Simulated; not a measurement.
# La8Pt6, PBE: a self-consistent calculation at fixed positions

Program: an electronic-structure code (development build), plane waves with its own PAW datasets. The cell is a known structure type with other elements put in, then strained and with its atoms displaced. It was generated, and needn't be a real material.

## Input

Lengths are in Å, energies in eV and positions fractional. Keys for the starting density, mixing and convergence are left out.

```yaml
crystal:
  lattice:
    - [-4.679064, 4.467833, 4.469442]
    - [4.542997, -4.426454, 4.291995]
    - [4.686888, 4.434278, -4.428062]
  atoms:
    - { symbol: La, position: [0.135167, 0.155042, 0.140079] }
    - { symbol: La, position: [0.849115, 0.501414, 0.990052] }
    - { symbol: La, position: [0.476517, 0.978492, 0.32842] }
    - { symbol: La, position: [0.009209, 0.878836, 0.517608] }
    - { symbol: La, position: [0.337683, 0.474331, 0.995309] }
    - { symbol: La, position: [0.646936, 0.645488, 0.643036] }
    - { symbol: La, position: [0.004902, 0.370356, 0.499405] }
    - { symbol: La, position: [0.519618, 0.996862, 0.87785] }
    - { symbol: Pt, position: [0.262385, 0.648211, 0.409101] }
    - { symbol: Pt, position: [0.345836, 0.250756, 0.610707] }
    - { symbol: Pt, position: [0.755229, 0.890583, 0.11878] }
    - { symbol: Pt, position: [0.165867, 0.751251, 0.883565] }
    - { symbol: Pt, position: [0.623833, 0.371768, 0.226573] }
    - { symbol: Pt, position: [0.854845, 0.156176, 0.719522] }
kpoints:
  mp_grid: { grid: [3, 3, 3], shift: [0.5, 0.5, 0.5] }
magnetization:
  spin_polarized: false
scf:
  occupations: { method: fermi_dirac }
  lower_state_search: "off"
hamiltonian:
  pseudopotentials: { kind: paw }
  xc: pbe
basis:
  ecutwfc: 420
```

## Result

- Free energy: -125151.6141 eV per cell, -8939.4010 eV per atom (its zero depends on the PAW datasets)
- Energy extrapolated to zero smearing: -125151.3880 eV per cell
- Valence electrons: 196
- k-points at the start of the run: 14
- Spin: not polarised

Electrons near each atom are the smooth valence density's integral over a sphere (radii in Å: La 1.40, Pt 1.40). The spheres may overlap, only waves up to 11 Å⁻¹ are summed, and the values aren't ionic charges.

| Atom | Electrons |
|---|---|
| La 1 | 8.31 |
| La 2 | 8.29 |
| La 3 | 8.34 |
| La 4 | 8.30 |
| La 5 | 8.35 |
| La 6 | 8.29 |
| La 7 | 8.37 |
| La 8 | 8.44 |
| Pt 9 | 17.05 |
| Pt 10 | 17.04 |
| Pt 11 | 17.08 |
| Pt 12 | 17.08 |
| Pt 13 | 17.03 |
| Pt 14 | 17.05 |

Long-wave Fourier components of the smooth valence density, as its integral over the cell times exp(-iG·r), in electrons:

| h k l | d, Å | Re | Im |
|---|---|---|---|
| 1 0 -1 | 6.450 | -7.37 | 2.64 |
| 0 0 1 | 6.412 | -0.53 | 1.53 |
| 1 -1 0 | 6.400 | -6.53 | 6.35 |
| 1 0 0 | 6.273 | -2.22 | -4.02 |
| 0 1 0 | 6.258 | 0.61 | -2.48 |
| 0 1 -1 | 6.214 | 0.59 | 4.50 |
| 1 -1 -1 | 4.613 | 1.85 | 0.45 |
| 1 -1 1 | 4.451 | -6.82 | -6.90 |
| 1 1 -1 | 4.379 | -3.17 | 2.36 |
| 2 -1 -1 | 3.753 | -11.8 | 32.0 |
| 1 0 -2 | 3.745 | -17.1 | -26.9 |
| 0 1 1 | 3.681 | 11.1 | 18.3 |
| 2 -1 0 | 3.673 | -11.5 | 22.4 |
| 1 -2 0 | 3.664 | 9.53 | 30.8 |

This state isn't known to be the ground state.
